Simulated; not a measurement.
# Bi2ClO4Lu, PBE: a self-consistent calculation at fixed positions

Program: an electronic-structure code (development build), plane waves with its own PAW datasets. The cell is a known structure type with other elements put in, then strained and with its atoms displaced. It was generated, and needn't be a real material.

## Input

Lengths are in Å, energies in eV and positions fractional. Keys for the starting density, mixing and convergence are left out.

```yaml
crystal:
  lattice:
    - [3.956666, 0.124805, -0.006994]
    - [0.124805, 3.694028, -0.080541]
    - [-0.017243, -0.19856, 9.407655]
  atoms:
    - { symbol: Bi, position: [0.488101, 0.496652, 0.721027] }
    - { symbol: Bi, position: [0.481598, 0.504177, 0.258579] }
    - { symbol: Cl, position: [0.013306, 0.075745, 0.512758] }
    - { symbol: O, position: [0.481582, 0.97647, 0.864005] }
    - { symbol: O, position: [0.97949, 0.515582, 0.846578] }
    - { symbol: O, position: [0.493381, 0.002027, 0.138478] }
    - { symbol: O, position: [0.085601, 0.512746, 0.135747] }
    - { symbol: Lu, position: [0.048266, 0.026625, 0.987588] }
kpoints:
  mp_grid: { grid: [5, 5, 2], shift: [0.0, 0.0, 0.0] }
magnetization:
  spin_polarized: false
scf:
  occupations: { method: fermi_dirac }
  lower_state_search: "off"
hamiltonian:
  pseudopotentials: { kind: paw }
  xc: pbe
basis:
  ecutwfc: 420
```

## Result

- Free energy: -42879.3601 eV per cell, -5359.9200 eV per atom (its zero depends on the PAW datasets)
- Energy extrapolated to zero smearing: -42879.3601 eV per cell
- Valence electrons: 86
- k-points at the start of the run: 26
- Spin: not polarised

Electrons near each atom are the smooth valence density's integral over a sphere (radii in Å: Bi 1.40, Cl 1.28, O 0.95, Lu 1.40). The spheres may overlap, only waves up to 11 Å⁻¹ are summed, and the values aren't ionic charges.

| Atom | Electrons |
|---|---|
| Bi 1 | 12.66 |
| Bi 2 | 12.99 |
| Cl 3 | 6.17 |
| O 4 | 5.73 |
| O 5 | 5.69 |
| O 6 | 5.73 |
| O 7 | 5.79 |
| Lu 8 | 23.11 |

Long-wave Fourier components of the smooth valence density, as its integral over the cell times exp(-iG·r), in electrons:

| h k l | d, Å | Re | Im |
|---|---|---|---|
| 0 0 1 | 9.401 | 28.7 | 2.50 |
| 0 0 2 | 4.700 | 0.41 | -0.59 |
| 1 0 0 | 3.950 | 3.16 | -10.9 |
| 0 1 0 | 3.686 | 4.01 | -3.61 |
| 1 0 -1 | 3.644 | 17.2 | -9.81 |
| 1 0 1 | 3.640 | 13.1 | -4.13 |
| 0 1 -1 | 3.482 | 16.9 | -1.60 |
| 0 1 1 | 3.383 | 17.1 | 1.27 |
| 0 0 3 | 3.134 | 2.78 | 4.85 |
| 1 0 -2 | 3.026 | 36.3 | -8.03 |
| 1 0 2 | 3.022 | 32.3 | 0.48 |
| 0 1 -2 | 2.963 | 36.1 | -8.95 |
| 0 1 2 | 2.842 | 33.5 | -0.41 |
| 1 1 0 | 2.787 | 15.4 | -6.73 |

This state isn't known to be the ground state.
